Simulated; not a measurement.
# Ca4V4Ge4, r2SCAN: a self-consistent calculation at fixed positions

Program: an electronic-structure code (development build), plane waves with its own PAW datasets. The cell is a known structure type with other elements put in, at an estimated volume. It was generated, and needn't be a real material.

## Input

Lengths are in Å, energies in eV and positions fractional. Keys for the starting density, mixing and convergence are left out.

```yaml
crystal:
  lattice:
    - [4.152938, 0.0, 0.0]
    - [-2.076469, 3.596552, 0.0]
    - [0.0, 0.0, 17.019672]
  atoms:
    - { symbol: Ca, position: [0.0, 0.0, 0.25] }
    - { symbol: Ca, position: [0.0, 0.0, 0.75] }
    - { symbol: V, position: [0.3333, 0.6667, 0.1467], spin: 2.0 }
    - { symbol: V, position: [0.6666, 0.3333, 0.6467], spin: -2.0 }
    - { symbol: V, position: [0.3333, 0.6667, 0.3533], spin: -2.0 }
    - { symbol: V, position: [0.6667, 0.3334, 0.8533], spin: 2.0 }
    - { symbol: Ge, position: [0.3333, 0.6667, 0.6145] }
    - { symbol: Ge, position: [0.6666, 0.3333, 0.1145] }
    - { symbol: Ge, position: [0.3333, 0.6667, 0.8855] }
    - { symbol: Ge, position: [0.6667, 0.3334, 0.3855] }
    - { symbol: Ca, position: [0.0, 0.0, 0.0] }
    - { symbol: Ca, position: [0.0, 0.0, 0.5] }
kpoints:
  mp_grid: { grid: [5, 5, 1], shift: [0.0, 0.0, 0.0] }
magnetization:
  spin_polarized: true
scf:
  occupations: { method: fermi_dirac }
hamiltonian:
  pseudopotentials: { kind: paw }
  xc: r2scan
basis:
  ecutwfc: 500
```

## Result

- Free energy: -36168.3032 eV per cell, -3014.0253 eV per atom (its zero depends on the PAW datasets)
- Energy extrapolated to zero smearing: -36168.2012 eV per cell
- Valence electrons: 148
- k-points at the start of the run: 13
- Spin: collinear
- Total spin moment of the cell: about 0.0 μB

Electrons near each atom are the smooth valence density's integral over a sphere (radii in Å: Ca 1.40, V 1.40, Ge 1.40). The spheres may overlap, only waves up to 11 Å⁻¹ are summed, and the values aren't ionic charges. The spin moments are the program's own, from other spheres that don't overlap.

| Atom | Electrons | Spin moment, μB |
|---|---|---|
| Ca 1 | 8.57 | 0.00 |
| Ca 2 | 8.57 | 0.00 |
| V 3 | 12.17 | 2.15 |
| V 4 | 12.17 | -2.15 |
| V 5 | 12.17 | -2.15 |
| V 6 | 12.17 | 2.15 |
| Ge 7 | 13.28 | 0.15 |
| Ge 8 | 13.28 | -0.15 |
| Ge 9 | 13.28 | -0.15 |
| Ge 10 | 13.28 | 0.15 |
| Ca 11 | 8.47 | -0.03 |
| Ca 12 | 8.47 | 0.03 |

Long-wave Fourier components of the smooth valence density, as its integral over the cell times exp(-iG·r), in electrons:

| h k l | d, Å | Re | Im |
|---|---|---|---|
| 0 0 2 | 8.510 | -6.20 | 0.00 |
| 0 0 4 | 4.255 | -50.8 | 0.00 |
| 0 1 0 | 3.597 | -14.6 | 0.01 |
| 1 0 0 | 3.597 | -14.6 | -0.01 |
| 1 -1 0 | 3.597 | -14.6 | -0.01 |
| 0 1 1 | 3.519 | 1.32 | 0.00 |
| 0 1 -1 | 3.519 | -1.32 | 0.00 |
| 1 0 1 | 3.519 | -1.32 | 0.00 |
| 1 0 -1 | 3.519 | 1.32 | 0.00 |
| 1 -1 1 | 3.519 | 1.32 | 0.00 |
| 1 -1 -1 | 3.519 | -1.32 | 0.00 |
| 0 1 2 | 3.313 | 2.22 | -0.01 |
| 0 1 -2 | 3.313 | 2.23 | 0.01 |
| 1 0 2 | 3.313 | 2.22 | 0.01 |

This state isn't known to be the ground state.
